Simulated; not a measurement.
# Lu2Ge2O7, PBEsol with spin-orbit coupling: a self-consistent calculation at fixed positions

Program: an electronic-structure code (development build), plane waves with its own PAW datasets. The cell is a known structure type with other elements put in, then strained and with its atoms displaced. It was generated, and needn't be a real material.

## Input

Lengths are in Å, energies in eV and positions fractional. Keys for the starting density, mixing and convergence are left out.

```yaml
crystal:
  lattice:
    - [3.357004, 4.386187, -0.002706]
    - [3.427262, -4.439961, -0.074747]
    - [1.034739, -0.045361, -4.651351]
  atoms:
    - { symbol: Lu, position: [0.318159, 0.680775, 0.997541] }
    - { symbol: Lu, position: [0.700431, 0.291923, 0.994437] }
    - { symbol: Ge, position: [0.19514, 0.220803, 0.596044] }
    - { symbol: Ge, position: [0.7736, 0.760914, 0.41923] }
    - { symbol: O, position: [0.008631, 0.010546, 0.508751] }
    - { symbol: O, position: [0.383472, 0.374424, 0.267537] }
    - { symbol: O, position: [0.621743, 0.642097, 0.726699] }
    - { symbol: O, position: [0.388194, 0.097024, 0.776627] }
    - { symbol: O, position: [0.912863, 0.6187, 0.227651] }
    - { symbol: O, position: [0.617307, 0.918179, 0.217846] }
    - { symbol: O, position: [0.082979, 0.386947, 0.764423] }
kpoints:
  mp_grid: { grid: [4, 4, 4], shift: [0.5, 0.5, 0.0] }
magnetization:
  noncollinear: true
  spin_orbit: true
scf:
  occupations: { method: fermi_dirac, width: 0.0182 }
hamiltonian:
  pseudopotentials: { kind: paw_fr }
  xc: pbesol
basis:
  ecutwfc: 420
```

## Result

- Free energy: -41695.5879 eV per cell, -3790.5080 eV per atom (its zero depends on the PAW datasets)
- Energy extrapolated to zero smearing: -41695.5879 eV per cell
- Valence electrons: 120
- k-points at the start of the run: 32
- Spin: spinor wavefunctions, with every site's spin moment under 0.01 μB

Electrons near each atom are the smooth valence density's integral over a sphere (radii in Å: Lu 1.40, Ge 1.40, O 0.95). The spheres may overlap, only waves up to 11 Å⁻¹ are summed, and the values aren't ionic charges.

| Atom | Electrons |
|---|---|
| Lu 1 | 23.11 |
| Lu 2 | 23.08 |
| Ge 3 | 17.54 |
| Ge 4 | 16.84 |
| O 5 | 6.10 |
| O 6 | 5.84 |
| O 7 | 6.03 |
| O 8 | 5.84 |
| O 9 | 5.95 |
| O 10 | 5.88 |
| O 11 | 6.05 |

Long-wave Fourier components of the smooth valence density, as its integral over the cell times exp(-iG·r), in electrons:

| h k l | d, Å | Re | Im |
|---|---|---|---|
| 0 1 0 | 5.318 | -12.4 | -1.40 |
| 1 0 0 | 5.258 | -11.2 | 1.53 |
| 0 0 1 | 4.639 | 18.5 | 2.30 |
| 1 -1 0 | 4.412 | 1.73 | 5.51 |
| 0 1 1 | 3.888 | -2.93 | -0.61 |
| 1 0 1 | 3.820 | -7.52 | 1.58 |
| 1 1 0 | 3.303 | 3.38 | -1.79 |
| 1 -1 -1 | 3.223 | -47.8 | 2.81 |
| 1 0 -1 | 3.215 | -35.3 | -0.95 |
| 0 1 -1 | 3.203 | -32.3 | -2.02 |
| 1 -1 1 | 3.172 | -51.6 | 3.24 |
| 1 1 1 | 3.038 | 58.3 | 4.22 |
| 1 -2 0 | 2.699 | 25.7 | -6.58 |
| 2 -1 0 | 2.675 | 30.1 | -5.09 |

This state isn't known to be the ground state.
